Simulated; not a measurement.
# Ca4Tl4, PBE0: a self-consistent calculation at fixed positions

Program: an electronic-structure code (development build), plane waves with its own PAW datasets. The cell is strained, with displaced atoms. It was generated, and needn't be a real material.

## Input

Lengths are in Å, energies in eV and positions fractional. Keys for the starting density, mixing and convergence are left out.

```yaml
crystal:
  lattice:
    - [7.574697, 0.017149, 0.007096]
    - [0.017149, 7.672445, -0.093048]
    - [0.003548, -0.046524, 3.784797]
  atoms:
    - { symbol: Ca, position: [0.015069, 0.993314, 0.023942] }
    - { symbol: Ca, position: [0.001143, 0.488481, 0.995419] }
    - { symbol: Ca, position: [0.503364, 0.993057, 0.011142] }
    - { symbol: Ca, position: [0.505752, 0.505241, 0.010749] }
    - { symbol: Tl, position: [0.254967, 0.234895, 0.51824] }
    - { symbol: Tl, position: [0.248108, 0.762774, 0.51353] }
    - { symbol: Tl, position: [0.763271, 0.242307, 0.512938] }
    - { symbol: Tl, position: [0.753884, 0.745765, 0.502006] }
kpoints:
  mp_grid: { grid: [1, 1, 3], shift: [0, 0, 0] }
magnetization:
  spin_polarized: false
scf:
  occupations: { method: fermi_dirac }
hamiltonian:
  pseudopotentials: { kind: paw }
  xc: pbe0
basis:
  ecutwfc: 420
```

## Result

The hybrid ran on the mesh above. Its free energy and density were then corrected to a 3×3×5 mesh, by adding the change that a PBE run showed between the two meshes.

- Free energy: -53054.5777 eV per cell, -6631.8222 eV per atom (its zero depends on the PAW datasets)
- Valence electrons: 92
- k-points at the start of the run: 2
- Spin: not polarised

Electrons near each atom are the smooth valence density's integral over a sphere (radii in Å: Ca 1.40, Tl 1.40). The spheres may overlap, only waves up to 11 Å⁻¹ are summed, and the values aren't ionic charges.

| Atom | Electrons |
|---|---|
| Ca 1 | 8.45 |
| Ca 2 | 8.41 |
| Ca 3 | 8.43 |
| Ca 4 | 8.39 |
| Tl 5 | 11.37 |
| Tl 6 | 11.38 |
| Tl 7 | 11.36 |
| Tl 8 | 11.37 |

Long-wave Fourier components of the smooth valence density, as its integral over the cell times exp(-iG·r), in electrons:

| h k l | d, Å | Re | Im |
|---|---|---|---|
| 0 1 0 | 7.671 | 2.32 | 0.44 |
| 1 0 0 | 7.575 | 1.00 | -0.43 |
| 1 1 0 | 5.402 | -0.02 | -3.46 |
| 1 -1 0 | 5.378 | 0.01 | -1.41 |
| 0 2 0 | 3.835 | -7.96 | 0.11 |
| 2 0 0 | 3.787 | -8.04 | 0.09 |
| 0 0 1 | 3.784 | -7.96 | 0.81 |
| 1 2 0 | 3.428 | 0.26 | 0.83 |
| 0 1 -1 | 3.427 | -2.44 | 1.18 |
| 1 -2 0 | 3.416 | -1.77 | -1.70 |
| 2 1 0 | 3.402 | 0.06 | -0.66 |
| 2 -1 0 | 3.390 | -3.27 | -0.95 |
| 1 0 1 | 3.388 | 0.02 | -0.16 |
| 1 0 -1 | 3.382 | -1.50 | -0.43 |

This state isn't known to be the ground state.
